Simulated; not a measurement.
# Cd2Er4S8, r2SCAN: a self-consistent calculation at fixed positions

Program: an electronic-structure code (development build), plane waves with its own PAW datasets. The cell is a slab in vacuum. It was generated, and needn't be a real material.

## Input

Lengths are in Å, energies in eV and positions fractional. Keys for the starting density, mixing and convergence are left out.

```yaml
crystal:
  lattice:
    - [7.957837, 0.0, 0.0]
    - [4.278618, -6.934138, 0.0]
    - [0.0, 0.0, 17.365697]
  atoms:
    - { symbol: Cd, position: [0.232757, 0.25883, 0.119676] }
    - { symbol: Cd, position: [0.873935, 0.901443, 0.012841] }
    - { symbol: Er, position: [0.751958, 0.74165, 0.258679] }
    - { symbol: Er, position: [0.751853, 0.241797, 0.259355] }
    - { symbol: Er, position: [0.579513, 0.568914, 0.071345] }
    - { symbol: Er, position: [0.222748, 0.757568, 0.262968] }
    - { symbol: S, position: [0.410528, 0.417196, 0.161842] }
    - { symbol: S, position: [0.039664, 0.613886, 0.342596] }
    - { symbol: S, position: [0.584784, 0.570473, 0.343963] }
    - { symbol: S, position: [0.575556, 0.093249, 0.355683] }
    - { symbol: S, position: [0.455447, 0.853143, 0.17394] }
    - { symbol: S, position: [0.107896, 0.030451, 0.345446] }
    - { symbol: S, position: [0.874717, 0.416929, 0.17389] }
    - { symbol: S, position: [0.905433, 0.886301, 0.177767] }
kpoints:
  mp_grid: { grid: [3, 3, 1], shift: [0.5, 0.5, 0.0] }
magnetization:
  spin_polarized: false
scf:
  occupations: { method: fermi_dirac }
  lower_state_search: standard
hamiltonian:
  pseudopotentials: { kind: paw }
  xc: r2scan
basis:
  ecutwfc: 500
```

## Result

- Free energy: -72181.9882 eV per cell, -5155.8563 eV per atom (its zero depends on the PAW datasets)
- Valence electrons: 176
- Spin: not polarised

Electrons near each atom are the smooth valence density's integral over a sphere (radii in Å: Cd 1.40, Er 1.40, S 1.32). The spheres may overlap, only waves up to 11 Å⁻¹ are summed, and the values aren't ionic charges.

| Atom | Electrons |
|---|---|
| Cd 1 | 18.54 |
| Cd 2 | 18.58 |
| Er 3 | 20.10 |
| Er 4 | 19.88 |
| Er 5 | 19.95 |
| Er 6 | 20.03 |
| S 7 | 5.33 |
| S 8 | 5.20 |
| S 9 | 5.20 |
| S 10 | 4.99 |
| S 11 | 5.37 |
| S 12 | 5.21 |
| S 13 | 5.42 |
| S 14 | 5.39 |

Long-wave Fourier components of the smooth valence density, as its integral over the cell times exp(-iG·r), in electrons:

| h k l | d, Å | Re | Im |
|---|---|---|---|
| 0 0 1 | 17.366 | 46.5 | -129 |
| 0 0 2 | 8.683 | -48.3 | -27.6 |
| 1 1 0 | 7.030 | 17.5 | 4.21 |
| 0 1 0 | 6.934 | -4.03 | 24.8 |
| 1 0 0 | 6.772 | 0.07 | 27.3 |
| 1 1 1 | 6.516 | -5.15 | -10.9 |
| 1 1 -1 | 6.516 | 2.31 | 16.2 |
| 0 1 1 | 6.440 | 11.5 | 10.7 |
| 0 1 -1 | 6.440 | -19.4 | -4.04 |
| 1 0 1 | 6.309 | 12.9 | 10.2 |
| 1 0 -1 | 6.309 | -17.4 | 5.86 |
| 0 0 3 | 5.789 | 20.2 | 16.5 |
| 1 1 2 | 5.463 | -21.4 | 17.4 |
| 1 1 -2 | 5.463 | 0.51 | -4.99 |

This state isn't known to be the ground state.
